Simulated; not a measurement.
# HfNi, r2SCAN: a self-consistent calculation at fixed positions

Program: an electronic-structure code (development build), plane waves with its own PAW datasets. The cell is a known structure type with other elements put in, then strained and with its atoms displaced. It was generated, and needn't be a real material.

## Input

Lengths are in Å, energies in eV and positions fractional. Keys for the starting density, mixing and convergence are left out.

```yaml
crystal:
  lattice:
    - [3.159443, 0.001321, -0.011368]
    - [0.001321, 3.15461, 0.031608]
    - [-0.011368, 0.031608, 3.158778]
  atoms:
    - { symbol: Hf, position: [0.487501, 0.528026, 0.512079] }
    - { symbol: Ni, position: [0.000181, 0.019298, 0.984464] }
kpoints:
  mp_grid: { grid: [6, 6, 6], shift: [0.0, 0.0, 0.0] }
magnetization:
  spin_polarized: false
scf:
  occupations: { method: fermi_dirac, width: 0.0298 }
  lower_state_search: "off"
hamiltonian:
  pseudopotentials: { kind: paw }
  xc: r2scan
basis:
  ecutwfc: 500
```

## Result

- Free energy: -21579.0703 eV per cell, -10789.5352 eV per atom (its zero depends on the PAW datasets)
- Energy extrapolated to zero smearing: -21579.0665 eV per cell
- Valence electrons: 44
- k-points at the start of the run: 112
- Spin: not polarised

Electrons near each atom are the smooth valence density's integral over a sphere (radii in Å: Hf 1.40, Ni 1.38). The spheres may overlap, only waves up to 11 Å⁻¹ are summed, and the values aren't ionic charges.

| Atom | Electrons |
|---|---|
| Hf 1 | 24.05 |
| Ni 2 | 17.96 |

Long-wave Fourier components of the smooth valence density, as its integral over the cell times exp(-iG·r), in electrons:

| h k l | d, Å | Re | Im |
|---|---|---|---|
| 1 0 0 | 3.159 | -3.89 | -1.43 |
| 0 0 1 | 3.158 | -3.95 | 2.75 |
| 0 1 0 | 3.154 | -3.76 | 1.45 |
| 0 1 1 | 2.255 | 24.8 | -3.70 |
| 1 0 -1 | 2.242 | 24.9 | 0.97 |
| 1 1 0 | 2.233 | 24.9 | -2.72 |
| 1 -1 0 | 2.231 | 24.5 | 4.80 |
| 1 0 1 | 2.226 | 24.9 | 1.13 |
| 0 1 -1 | 2.210 | 24.5 | -3.81 |
| 1 -1 -1 | 1.839 | -0.76 | -3.34 |
| 1 1 1 | 1.831 | -1.16 | 1.65 |
| 1 1 -1 | 1.816 | -1.50 | -1.84 |
| 1 -1 1 | 1.806 | -1.30 | 0.14 |
| 2 0 0 | 1.580 | 16.8 | 1.33 |

This state isn't known to be the ground state.
